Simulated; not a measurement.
# GaNb4Se8, a composed functional: a self-consistent calculation at fixed positions

Program: an electronic-structure code (development build), plane waves with its own PAW datasets. The cell is a known structure type with other elements put in, at an estimated volume. It was generated, and needn't be a real material.

## Input

Lengths are in Å, energies in eV and positions fractional. Keys for the starting density, mixing and convergence are left out.

```yaml
crystal:
  lattice:
    - [3.668212, 6.353522, 0.0]
    - [-3.668212, 6.353522, 0.0]
    - [0.0, -4.235681, 6.036175]
  atoms:
    - { symbol: Ga, position: [0.0, 0.0, 0.0] }
    - { symbol: Nb, position: [0.3944, 0.3944, 0.6003] }
    - { symbol: Nb, position: [0.8115, 0.3944, 0.6003] }
    - { symbol: Nb, position: [0.3944, 0.8115, 0.6003] }
    - { symbol: Se, position: [0.1384, 0.1384, 0.4152] }
    - { symbol: Se, position: [0.1344, 0.1344, 0.8551] }
    - { symbol: Se, position: [0.5863, 0.1344, 0.8551] }
    - { symbol: Se, position: [0.1344, 0.5863, 0.8551] }
    - { symbol: Nb, position: [0.3903, 0.3903, 0.1709] }
    - { symbol: Se, position: [0.6245, 0.6245, 0.3677] }
    - { symbol: Se, position: [0.1187, 0.6245, 0.3677] }
    - { symbol: Se, position: [0.6245, 0.1187, 0.3677] }
    - { symbol: Se, position: [0.6285, 0.6285, 0.8855] }
kpoints:
  mp_grid: { grid: [3, 3, 3], shift: [0.0, 0.0, 0.0] }
magnetization:
  spin_polarized: false
scf:
  occupations: { method: fermi_dirac, width: 0.0948 }
  lower_state_search: "off"
hamiltonian:
  pseudopotentials: { kind: paw }
  xc:
    exchange: { pbe: { weight: 1.0, kappa: 1.153, mu: 0.1374 } }
    correlation: pbe
basis:
  ecutwfc: 420
```

## Result

- Free energy: -65169.0770 eV per cell, -5013.0059 eV per atom (its zero depends on the PAW datasets)
- Energy extrapolated to zero smearing: -65168.9924 eV per cell
- Valence electrons: 193
- k-points at the start of the run: 6
- Spin: not polarised

Electrons near each atom are the smooth valence density's integral over a sphere (radii in Å: Ga 1.40, Nb 1.40, Se 1.40). The spheres may overlap, only waves up to 11 Å⁻¹ are summed, and the values aren't ionic charges.

| Atom | Electrons |
|---|---|
| Ga 1 | 12.04 |
| Nb 2 | 11.57 |
| Nb 3 | 11.57 |
| Nb 4 | 11.57 |
| Se 5 | 15.15 |
| Se 6 | 15.15 |
| Se 7 | 15.15 |
| Se 8 | 15.15 |
| Nb 9 | 11.56 |
| Se 10 | 15.36 |
| Se 11 | 15.36 |
| Se 12 | 15.36 |
| Se 13 | 15.31 |

Long-wave Fourier components of the smooth valence density, as its integral over the cell times exp(-iG·r), in electrons:

| h k l | d, Å | Re | Im |
|---|---|---|---|
| 0 0 1 | 6.036 | -13.7 | 13.9 |
| 0 1 0 | 5.995 | -13.5 | -14.2 |
| 1 0 0 | 5.995 | -13.5 | -14.2 |
| 1 1 -1 | 5.995 | -13.5 | 14.2 |
| 1 1 0 | 5.201 | 10.5 | 0.08 |
| 0 1 -1 | 5.201 | 10.5 | -0.08 |
| 1 0 -1 | 5.201 | 10.5 | -0.08 |
| 0 1 1 | 3.687 | 13.2 | 1.77 |
| 1 0 1 | 3.687 | 13.2 | 1.77 |
| 1 1 -2 | 3.687 | 13.2 | -1.77 |
| 1 2 -1 | 3.668 | 13.2 | 0.00 |
| 1 -1 0 | 3.668 | 13.2 | 0.00 |
| 2 1 -1 | 3.668 | 13.2 | 0.00 |
| 1 1 1 | 3.146 | 15.4 | 8.20 |

This state isn't known to be the ground state.
